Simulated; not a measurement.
# O2H2Na2, PBE: a self-consistent calculation at fixed positions

Program: an electronic-structure code (development build), plane waves with its own PAW datasets. The cell matches entry 2310820 of the Crystallography Open Database, at 1.047 times its volume per atom.

## Input

Lengths are in Å, energies in eV and positions fractional. Keys for the starting density, mixing and convergence are left out.

```yaml
crystal:
  lattice:
    - [3.396494, 0.0, 0.0]
    - [0.0, 3.498033, 0.0]
    - [1.295125, 0.0, 5.804958]
  atoms:
    - { symbol: O, position: [0.164, 0.25, 0.236] }
    - { symbol: O, position: [0.836, 0.75, 0.764] }
    - { symbol: H, position: [0.073, 0.25, 0.389] }
    - { symbol: H, position: [0.927, 0.75, 0.611] }
    - { symbol: Na, position: [0.32, 0.25, 0.821] }
    - { symbol: Na, position: [0.68, 0.75, 0.179] }
kpoints:
  mp_grid: { grid: [5, 5, 3], shift: [0.5, 0.0, 0.0] }
magnetization:
  spin_polarized: false
scf:
  occupations: { method: fermi_dirac, width: 0.0264 }
  lower_state_search: "off"
hamiltonian:
  pseudopotentials: { kind: paw }
  xc: pbe
basis:
  ecutwfc: 420
```

## Result

- Free energy: -4142.0749 eV per cell, -690.3458 eV per atom (its zero depends on the PAW datasets)
- Energy extrapolated to zero smearing: -4142.0749 eV per cell
- Valence electrons: 32
- k-points at the start of the run: 24
- Spin: not polarised

Electrons near each atom are the smooth valence density's integral over a sphere (radii in Å: O 0.95, H 0.66, Na 1.40). The spheres may overlap, only waves up to 11 Å⁻¹ are summed, and the values aren't ionic charges.

| Atom | Electrons |
|---|---|
| O 1 | 5.88 |
| O 2 | 5.88 |
| H 3 | 1.28 |
| H 4 | 1.28 |
| Na 5 | 8.34 |
| Na 6 | 8.34 |

Long-wave Fourier components of the smooth valence density, as its integral over the cell times exp(-iG·r), in electrons:

| h k l | d, Å | Re | Im |
|---|---|---|---|
| 0 0 1 | 5.805 | 6.81 | 0.00 |
| 1 0 0 | 3.315 | 0.15 | 0.00 |
| 1 0 1 | 3.194 | -0.16 | 0.00 |
| 0 1 1 | 2.996 | 2.17 | 0.00 |
| 0 1 -1 | 2.996 | -2.17 | 0.00 |
| 0 0 2 | 2.902 | -17.3 | 0.00 |
| 1 0 -1 | 2.642 | -5.44 | 0.00 |
| 1 0 2 | 2.466 | 7.26 | 0.00 |
| 1 1 0 | 2.406 | -17.7 | 0.00 |
| 1 -1 0 | 2.406 | 17.7 | 0.00 |
| 1 1 1 | 2.358 | -13.8 | 0.00 |
| 1 -1 1 | 2.358 | 13.8 | 0.00 |
| 0 1 2 | 2.234 | 8.57 | 0.00 |
| 0 1 -2 | 2.234 | -8.57 | 0.00 |

This state isn't known to be the ground state.
